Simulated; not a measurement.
# Ge2Ba2ZnHg, RPBE: a self-consistent calculation at fixed positions

Program: an electronic-structure code (development build), plane waves with its own PAW datasets. The cell is a crystal's, with a point defect. It was generated, and needn't be a real material.

## Input

Lengths are in Å, energies in eV and positions fractional. Keys for the starting density, mixing and convergence are left out.

```yaml
crystal:
  lattice:
    - [4.788758, 0.026748, -0.053033]
    - [-2.371215, 4.096579, 0.05545]
    - [-0.114882, 0.072373, 10.023221]
  atoms:
    - { symbol: Ge, position: [0.336095, 0.666724, 0.247518] }
    - { symbol: Ge, position: [0.664572, 0.34434, 0.754999] }
    - { symbol: Ba, position: [0.998289, 0.993619, 0.987007] }
    - { symbol: Ba, position: [0.993108, 0.000145, 0.511896] }
    - { symbol: Zn, position: [0.336394, 0.659971, 0.747755] }
    - { symbol: Hg, position: [0.659491, 0.35034, 0.250214] }
kpoints:
  mp_grid: { grid: [4, 5, 2], shift: [0.5, 0.5, 0.5] }
magnetization:
  spin_polarized: false
scf:
  occupations: { method: fermi_dirac, width: 0.0525 }
  lower_state_search: "off"
hamiltonian:
  pseudopotentials: { kind: paw }
  xc: rpbe
basis:
  ecutwfc: 420
```

## Result

- Free energy: -37675.1776 eV per cell, -6279.1963 eV per atom (its zero depends on the PAW datasets)
- Energy extrapolated to zero smearing: -37675.1658 eV per cell
- Valence electrons: 80
- k-points at the start of the run: 20
- Spin: not polarised

Electrons near each atom are the smooth valence density's integral over a sphere (radii in Å: Ge 1.40, Ba 1.40, Zn 1.40, Hg 1.40). The spheres may overlap, only waves up to 11 Å⁻¹ are summed, and the values aren't ionic charges.

| Atom | Electrons |
|---|---|
| Ge 1 | 12.76 |
| Ge 2 | 12.76 |
| Ba 3 | 7.36 |
| Ba 4 | 7.37 |
| Zn 5 | 11.06 |
| Hg 6 | 18.61 |

Long-wave Fourier components of the smooth valence density, as its integral over the cell times exp(-iG·r), in electrons:

| h k l | d, Å | Re | Im |
|---|---|---|---|
| 0 0 1 | 10.021 | 0.44 | -6.16 |
| 0 0 2 | 5.010 | -38.5 | 0.22 |
| 1 0 0 | 4.158 | -14.3 | 5.00 |
| 1 -1 0 | 4.116 | -9.62 | -5.90 |
| 0 1 0 | 4.109 | -15.6 | -3.59 |
| 1 0 -1 | 3.857 | -1.85 | -3.79 |
| 1 -1 -1 | 3.844 | 2.52 | -3.18 |
| 1 0 1 | 3.824 | 1.48 | 3.94 |
| 0 1 1 | 3.822 | -1.49 | 3.71 |
| 0 1 -1 | 3.783 | 1.09 | -3.75 |
| 1 -1 1 | 3.772 | -2.82 | 1.87 |
| 0 0 3 | 3.340 | -1.01 | 6.56 |
| 1 -1 -2 | 3.223 | 24.3 | 4.83 |
| 1 0 -2 | 3.219 | 30.5 | -3.47 |

This state isn't known to be the ground state.
